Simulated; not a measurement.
# Fe2O6La2, PBE +U: a self-consistent calculation at fixed positions

Program: an electronic-structure code (development build), plane waves with its own PAW datasets. The cell is a known structure type with other elements put in, at an estimated volume. It was generated, and needn't be a real material.

## Input

Lengths are in Å, energies in eV and positions fractional. Keys for the starting density, mixing and convergence are left out.

```yaml
crystal:
  lattice:
    - [4.08064828, 0.0, 0.0]
    - [0.0, 4.08064828, 0.0]
    - [0.0, 0.0, 8.16129657]
  atoms:
    - { symbol: Fe, position: [0.0, 0.0, 0.0], spin: 5.0 }
    - { symbol: Fe, position: [0.0, 0.0, 0.5], spin: -5.0 }
    - { symbol: O, position: [0.5, 0.0, 0.0] }
    - { symbol: O, position: [0.5, 0.0, 0.5] }
    - { symbol: O, position: [0.0, 0.5, 0.0] }
    - { symbol: O, position: [0.0, 0.5, 0.5] }
    - { symbol: O, position: [0.0, 0.0, 0.25] }
    - { symbol: O, position: [0.0, 0.0, 0.75] }
    - { symbol: La, position: [0.5, 0.5, 0.25] }
    - { symbol: La, position: [0.5, 0.5, 0.75] }
kpoints:
  mp_grid: { grid: [5, 5, 3], shift: [0.5, 0.5, 0.5] }
magnetization:
  spin_polarized: true
scf:
  occupations: { method: fermi_dirac, width: 0.0769 }
hamiltonian:
  pseudopotentials: { kind: paw }
  xc: pbe
  hubbard:
    projectors: all-electron-ortho-atomic
    sites: [{ species: Fe, l: d, u_eff: 6.96 }]
basis:
  ecutwfc: 420
```

## Result

- Free energy: -24867.9345 eV per cell, -2486.7934 eV per atom (its zero depends on the PAW datasets)
- Energy extrapolated to zero smearing: -24867.9345 eV per cell
- Valence electrons: 90
- k-points at the start of the run: 12
- Spin: collinear
- Total spin moment of the cell: about 0.0 μB

Electrons near each atom are the smooth valence density's integral over a sphere (radii in Å: Fe 1.40, O 0.95, La 1.40). The spheres may overlap, only waves up to 11 Å⁻¹ are summed, and the values aren't ionic charges. The spin moments are the program's own, from other spheres that don't overlap.

| Atom | Electrons | Spin moment, μB |
|---|---|---|
| Fe 1 | 15.63 | 4.04 |
| Fe 2 | 15.63 | -4.04 |
| O 3 | 5.65 | 0.15 |
| O 4 | 5.65 | -0.15 |
| O 5 | 5.65 | 0.15 |
| O 6 | 5.65 | -0.15 |
| O 7 | 5.65 | 0.00 |
| O 8 | 5.65 | 0.00 |
| La 9 | 7.98 | 0.00 |
| La 10 | 7.98 | 0.00 |

Long-wave Fourier components of the smooth valence density, as the integral over the cell of the density times exp(-iG·r), in electrons:

| h k l | d, Å | Re | Im |
|---|---|---|---|
| 0 0 2 | 4.081 | 24.1 | 0.00 |
| 0 1 0 | 4.081 | 24.1 | 0.00 |
| 1 0 0 | 4.081 | 24.1 | 0.00 |
| 0 1 2 | 2.885 | 20.3 | 0.00 |
| 0 1 -2 | 2.885 | 20.3 | 0.00 |
| 1 0 2 | 2.885 | 20.3 | 0.00 |
| 1 0 -2 | 2.885 | 20.3 | 0.00 |
| 1 1 0 | 2.885 | 20.3 | 0.00 |
| 1 -1 0 | 2.885 | 20.3 | 0.00 |
| 1 1 2 | 2.356 | -8.01 | 0.00 |
| 1 1 -2 | 2.356 | -8.01 | 0.00 |
| 1 -1 2 | 2.356 | -8.01 | 0.00 |
| 1 -1 -2 | 2.356 | -8.01 | 0.00 |
| 0 0 4 | 2.040 | 38.5 | 0.00 |

This state isn't known to be the ground state.
